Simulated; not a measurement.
# Li2Mn3O8, PBE: a self-consistent calculation at fixed positions

Program: an electronic-structure code (development build), plane waves with its own PAW datasets. The cell is a crystal's, with a point defect. It was generated, and needn't be a real material.

## Input

Lengths are in Å, energies in eV and positions fractional. Keys for the starting density, mixing and convergence are left out.

```yaml
crystal:
  lattice:
    - [0.002349, 4.132402, 4.12967]
    - [4.171688, -0.010917, 4.142936]
    - [4.162261, 4.136241, -0.001489]
  atoms:
    - { symbol: Li, position: [0.085334, 0.133416, 0.153411] }
    - { symbol: Li, position: [0.905251, 0.903567, 0.821062] }
    - { symbol: Mn, position: [0.550516, 0.436903, 0.495628] }
    - { symbol: Mn, position: [2.6e-05, 0.513085, 0.447894] }
    - { symbol: Mn, position: [0.520329, 0.491127, 0.975395] }
    - { symbol: O, position: [0.264063, 0.213907, 0.287262] }
    - { symbol: O, position: [0.301109, 0.713902, 0.71564] }
    - { symbol: O, position: [0.246412, 0.284139, 0.711173] }
    - { symbol: O, position: [0.754728, 0.262741, 0.782213] }
    - { symbol: O, position: [0.663071, 0.317463, 0.252274] }
    - { symbol: O, position: [0.750388, 0.788832, 0.680777] }
    - { symbol: O, position: [0.275224, 0.743036, 0.215053] }
    - { symbol: O, position: [0.765235, 0.773756, 0.255019] }
  symmetry: { detect: false, time_reversal: true }
kpoints:
  mp_grid: { grid: [4, 4, 4], shift: [0.5, 0.0, 0.0] }
magnetization:
  spin_polarized: true
scf:
  occupations: { method: fermi_dirac }
  lower_state_search: "off"
hamiltonian:
  pseudopotentials: { kind: paw }
  xc: pbe
total_charge: 1
basis:
  ecutwfc: 420
```

## Result

- Free energy: -16646.8329 eV per cell, -1280.5256 eV per atom (its zero depends on the PAW datasets)
- Energy extrapolated to zero smearing: -16646.7290 eV per cell
- Valence electrons: 98
- k-points at the start of the run: 32
- Spin: collinear
- Total spin moment of the cell: about 0.9 μB

Electrons near each atom are the smooth valence density's integral over a sphere (radii in Å: Li 1.40, Mn 1.40, O 0.95). The spheres may overlap, only waves up to 11 Å⁻¹ are summed, and the values aren't ionic charges. The spin moments are the program's own, from other spheres that don't overlap.

| Atom | Electrons | Spin moment, μB |
|---|---|---|
| Li 1 | 3.40 | 0.00 |
| Li 2 | 3.79 | 0.00 |
| Mn 3 | 15.51 | -1.70 |
| Mn 4 | 14.96 | 2.10 |
| Mn 5 | 15.38 | 2.20 |
| O 6 | 5.42 | -0.25 |
| O 7 | 5.42 | -0.45 |
| O 8 | 5.42 | -0.39 |
| O 9 | 5.67 | 0.04 |
| O 10 | 5.81 | -0.03 |
| O 11 | 5.35 | -0.60 |
| O 12 | 5.48 | 0.05 |
| O 13 | 5.45 | -0.17 |

Long-wave Fourier components of the smooth valence density, as its integral over the cell times exp(-iG·r), in electrons:

| h k l | d, Å | Re | Im |
|---|---|---|---|
| 0 1 0 | 4.802 | -34.8 | -4.46 |
| 0 0 1 | 4.788 | -13.6 | -2.87 |
| 1 1 1 | 4.785 | 14.3 | 2.40 |
| 1 0 0 | 4.782 | -12.9 | 5.03 |
| 0 1 1 | 4.166 | 10.5 | 3.50 |
| 1 0 1 | 4.140 | -12.0 | -4.41 |
| 1 1 0 | 4.137 | 13.3 | 2.71 |
| 1 2 1 | 2.940 | -14.2 | 3.94 |
| 1 -1 0 | 2.939 | 13.1 | -8.54 |
| 1 1 2 | 2.934 | 7.17 | -2.01 |
| 0 1 -1 | 2.932 | 10.8 | 0.08 |
| 1 0 -1 | 2.931 | -5.76 | 1.54 |
| 2 1 1 | 2.921 | 5.29 | 5.50 |
| 0 2 1 | 2.513 | -6.74 | -5.92 |

This state isn't known to be the ground state.
